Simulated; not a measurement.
# Se4In2Hg2, r2SCAN: a self-consistent calculation at fixed positions

Program: an electronic-structure code (development build), plane waves with its own PAW datasets. The cell is a known structure type with other elements put in, then strained and with its atoms displaced. It was generated, and needn't be a real material.

## Input

Lengths are in Å, energies in eV and positions fractional. Keys for the starting density, mixing and convergence are left out.

```yaml
crystal:
  lattice:
    - [-4.131326, 3.912331, 3.534785]
    - [3.84386, -4.103859, 3.422064]
    - [4.187342, 4.159875, -3.759814]
  atoms:
    - { symbol: Se, position: [0.683976, 0.188496, 0.830773] }
    - { symbol: Se, position: [0.187179, 0.338131, 0.492446] }
    - { symbol: Se, position: [0.336662, 0.827293, 0.148795] }
    - { symbol: Se, position: [0.821341, 0.668843, 0.492753] }
    - { symbol: In, position: [0.247248, 0.255296, 0.995555] }
    - { symbol: In, position: [0.758137, 0.776883, 0.984181] }
    - { symbol: Hg, position: [0.724071, 0.240333, 0.463773] }
    - { symbol: Hg, position: [0.258166, 0.753801, 0.521086] }
kpoints:
  mp_grid: { grid: [4, 4, 3], shift: [0.5, 0.0, 0.5] }
magnetization:
  spin_polarized: false
scf:
  occupations: { method: gaussian, width: 0.0737 }
  lower_state_search: "off"
hamiltonian:
  pseudopotentials: { kind: paw }
  xc: r2scan
basis:
  ecutwfc: 500
```

## Result

- Free energy: -60791.9056 eV per cell, -7598.9882 eV per atom (its zero depends on the PAW datasets)
- Energy extrapolated to zero smearing: -60791.8988 eV per cell
- Valence electrons: 130
- k-points at the start of the run: 24
- Spin: not polarised

Electrons near each atom are the smooth valence density's integral over a sphere (radii in Å: Se 1.40, In 1.40, Hg 1.40). The spheres may overlap, only waves up to 11 Å⁻¹ are summed, and the values aren't ionic charges.

| Atom | Electrons |
|---|---|
| Se 1 | 14.95 |
| Se 2 | 14.95 |
| Se 3 | 15.02 |
| Se 4 | 14.96 |
| In 5 | 11.16 |
| In 6 | 11.15 |
| Hg 7 | 18.73 |
| Hg 8 | 18.68 |

Long-wave Fourier components of the smooth valence density, as its integral over the cell times exp(-iG·r), in electrons:

| h k l | d, Å | Re | Im |
|---|---|---|---|
| 0 0 1 | 5.713 | -25.5 | -0.58 |
| 1 -1 0 | 5.653 | -24.9 | 0.87 |
| 1 0 -1 | 5.470 | 1.39 | -1.10 |
| 0 1 -1 | 5.404 | 6.17 | 0.23 |
| 1 0 0 | 5.120 | -4.29 | 0.31 |
| 0 1 0 | 5.039 | 0.46 | -0.38 |
| 1 -1 1 | 4.031 | 19.9 | 3.95 |
| 1 -1 -1 | 4.005 | 19.0 | 1.97 |
| 1 1 -1 | 3.465 | 2.65 | -4.18 |
| 1 0 -2 | 3.334 | 40.6 | -6.10 |
| 0 1 -2 | 3.326 | -40.7 | 5.57 |
| 2 -1 -1 | 3.241 | -31.8 | 3.26 |
| 1 -2 1 | 3.200 | 32.2 | 2.87 |
| 2 -1 0 | 3.170 | 37.8 | -1.18 |

This state isn't known to be the ground state.
